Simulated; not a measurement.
# Li4Be2Si2O8, r2SCAN: a self-consistent calculation at fixed positions

Program: an electronic-structure code (development build), plane waves with its own PAW datasets. The cell is a known structure type with other elements put in, at an estimated volume, with no exact symmetry. It was generated, and needn't be a real material.

## Input

Lengths are in Å, energies in eV and positions fractional. Keys for the starting density, mixing and convergence are left out.

```yaml
crystal:
  lattice:
    - [4.70090151, -0.12913549, -0.00395889]
    - [-0.13658509, 4.84833871, 0.12613199]
    - [-0.04065352, 0.1571715, 6.02883976]
  atoms:
    - { symbol: Li, position: [0.987437, 0.140102, 0.577903] }
    - { symbol: Li, position: [0.496884, 0.847175, 0.067312] }
    - { symbol: Li, position: [0.546465, 0.314747, 0.761911] }
    - { symbol: Li, position: [0.978923, 0.723131, 0.246855] }
    - { symbol: Be, position: [0.518503, 0.317451, 0.218361] }
    - { symbol: Be, position: [0.043327, 0.675232, 0.758925] }
    - { symbol: Si, position: [0.954523, 0.173178, 0.995047] }
    - { symbol: Si, position: [0.507001, 0.838956, 0.504105] }
    - { symbol: O, position: [0.366986, 0.1424, 0.046986] }
    - { symbol: O, position: [0.847799, 0.847104, 0.576486] }
    - { symbol: O, position: [0.425061, 0.153708, 0.456064] }
    - { symbol: O, position: [0.900493, 0.819109, 0.923298] }
    - { symbol: O, position: [0.419405, 0.648102, 0.265427] }
    - { symbol: O, position: [0.907403, 0.351083, 0.762281] }
    - { symbol: O, position: [0.883689, 0.334883, 0.203218] }
    - { symbol: O, position: [0.343005, 0.66007, 0.730406] }
kpoints:
  mp_grid: { grid: [4, 4, 3], shift: [0.5, 0.0, 0.5] }
magnetization:
  spin_polarized: false
scf:
  occupations: { method: gaussian, width: 0.0126 }
  lower_state_search: "off"
hamiltonian:
  pseudopotentials: { kind: paw }
  xc: r2scan
basis:
  ecutwfc: 500
```

## Result

- Free energy: -6850.7180 eV per cell, -428.1699 eV per atom (its zero depends on the PAW datasets)
- Energy extrapolated to zero smearing: -6850.7180 eV per cell
- Valence electrons: 72
- k-points at the start of the run: 24
- Spin: not polarised

Electrons near each atom are the smooth valence density's integral over a sphere (radii in Å: Li 1.40, Be 1.31, Si 1.40, O 0.95). The spheres may overlap, only waves up to 11 Å⁻¹ are summed, and the values aren't ionic charges.

| Atom | Electrons |
|---|---|
| Li 1 | 5.78 |
| Li 2 | 6.04 |
| Li 3 | 4.19 |
| Li 4 | 3.31 |
| Be 5 | 4.40 |
| Be 6 | 6.18 |
| Si 7 | 6.13 |
| Si 8 | 6.32 |
| O 9 | 5.88 |
| O 10 | 5.99 |
| O 11 | 5.93 |
| O 12 | 5.91 |
| O 13 | 5.88 |
| O 14 | 6.01 |
| O 15 | 5.92 |
| O 16 | 5.94 |

Long-wave Fourier components of the smooth valence density, as the integral over the cell of the density times exp(-iG·r), in electrons:

| h k l | d, Å | Re | Im |
|---|---|---|---|
| 0 0 1 | 6.023 | 1.44 | 2.65 |
| 0 1 0 | 4.838 | 2.46 | 0.79 |
| 1 0 0 | 4.695 | -0.25 | 2.12 |
| 0 1 1 | 3.871 | -3.90 | -1.72 |
| 1 0 -1 | 3.713 | 6.24 | -7.42 |
| 1 0 1 | 3.693 | 0.17 | 6.77 |
| 0 1 -1 | 3.680 | 1.47 | -1.60 |
| 1 -1 0 | 3.466 | -1.87 | 0.92 |
| 1 1 0 | 3.280 | -0.43 | -0.08 |
| 1 -1 -1 | 3.059 | -0.35 | -4.78 |
| 0 0 2 | 3.011 | -4.90 | -5.17 |
| 1 -1 1 | 2.952 | -3.76 | -0.52 |
| 1 1 1 | 2.919 | -6.15 | 0.04 |
| 1 1 -1 | 2.843 | 2.90 | -6.20 |

This state isn't known to be the ground state.
